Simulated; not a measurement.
# O3PbTi, PBE with spin-orbit coupling: a self-consistent calculation at fixed positions

Program: an electronic-structure code (development build), plane waves with its own PAW datasets. The cell is strained, with displaced atoms. It was generated, and needn't be a real material.

## Input

Lengths are in Å, energies in eV and positions fractional. Keys for the starting density, mixing and convergence are left out.

```yaml
crystal:
  lattice:
    - [3.9548515, -0.01217714, 0.04580257]
    - [-0.01217714, 3.99460713, 0.05480755]
    - [0.0485116, 0.05804919, 4.22570013]
  atoms:
    - { symbol: O, position: [0.50295528, 0.00600955, 0.61596224] }
    - { symbol: O, position: [0.00759133, 0.49158039, 0.60796263] }
    - { symbol: O, position: [0.50514625, 0.4966249, 0.13834195] }
    - { symbol: Pb, position: [0.9954882, 0.01443703, 0.99854844] }
    - { symbol: Ti, position: [0.49924463, 0.50088769, 0.53904445], spin: 1, spin_axis: [0.01148, 0.01373, 0.99984] }
kpoints:
  mp_grid: { grid: [5, 5, 4], shift: [0.5, 0.0, 0.5] }
magnetization:
  noncollinear: true
  spin_orbit: true
scf:
  occupations: { method: fermi_dirac, width: 0.1303 }
hamiltonian:
  pseudopotentials: { kind: paw_fr }
  xc: pbe
basis:
  ecutwfc: 420
```

## Result

- Free energy: -16150.8090 eV per cell, -3230.1618 eV per atom (its zero depends on the PAW datasets)
- Energy extrapolated to zero smearing: -16150.8090 eV per cell
- Valence electrons: 44
- k-points at the start of the run: 100
- Spin: spinor wavefunctions, with every site's spin moment under 0.01 μB

Electrons near each atom are the smooth valence density's integral over a sphere (radii in Å: O 0.95, Pb 1.40, Ti 1.40). The spheres may overlap, only waves up to 11 Å⁻¹ are summed, and the values aren't ionic charges.

| Atom | Electrons |
|---|---|
| O 1 | 5.66 |
| O 2 | 5.68 |
| O 3 | 5.72 |
| Pb 4 | 11.81 |
| Ti 5 | 12.11 |

Long-wave Fourier components of the smooth valence density, as the integral over the cell of the density times exp(-iG·r), in electrons:

| h k l | d, Å | Re | Im |
|---|---|---|---|
| 0 0 1 | 4.224 | -3.51 | 4.98 |
| 0 1 0 | 3.993 | -4.37 | -1.38 |
| 1 0 0 | 3.954 | -4.34 | 0.23 |
| 0 1 1 | 2.942 | 11.6 | 1.49 |
| 1 0 1 | 2.921 | 11.3 | 2.00 |
| 0 1 -1 | 2.863 | 10.9 | -2.30 |
| 1 0 -1 | 2.854 | 10.6 | -1.11 |
| 1 -1 0 | 2.819 | 9.43 | 1.01 |
| 1 1 0 | 2.800 | 9.39 | -0.24 |
| 1 1 1 | 2.373 | 7.86 | -6.77 |
| 1 -1 -1 | 2.348 | 8.22 | 6.40 |
| 1 -1 1 | 2.342 | 7.47 | -5.92 |
| 1 1 -1 | 2.296 | 7.80 | 5.54 |
| 0 0 2 | 2.112 | 9.68 | -12.0 |

This state isn't known to be the ground state.
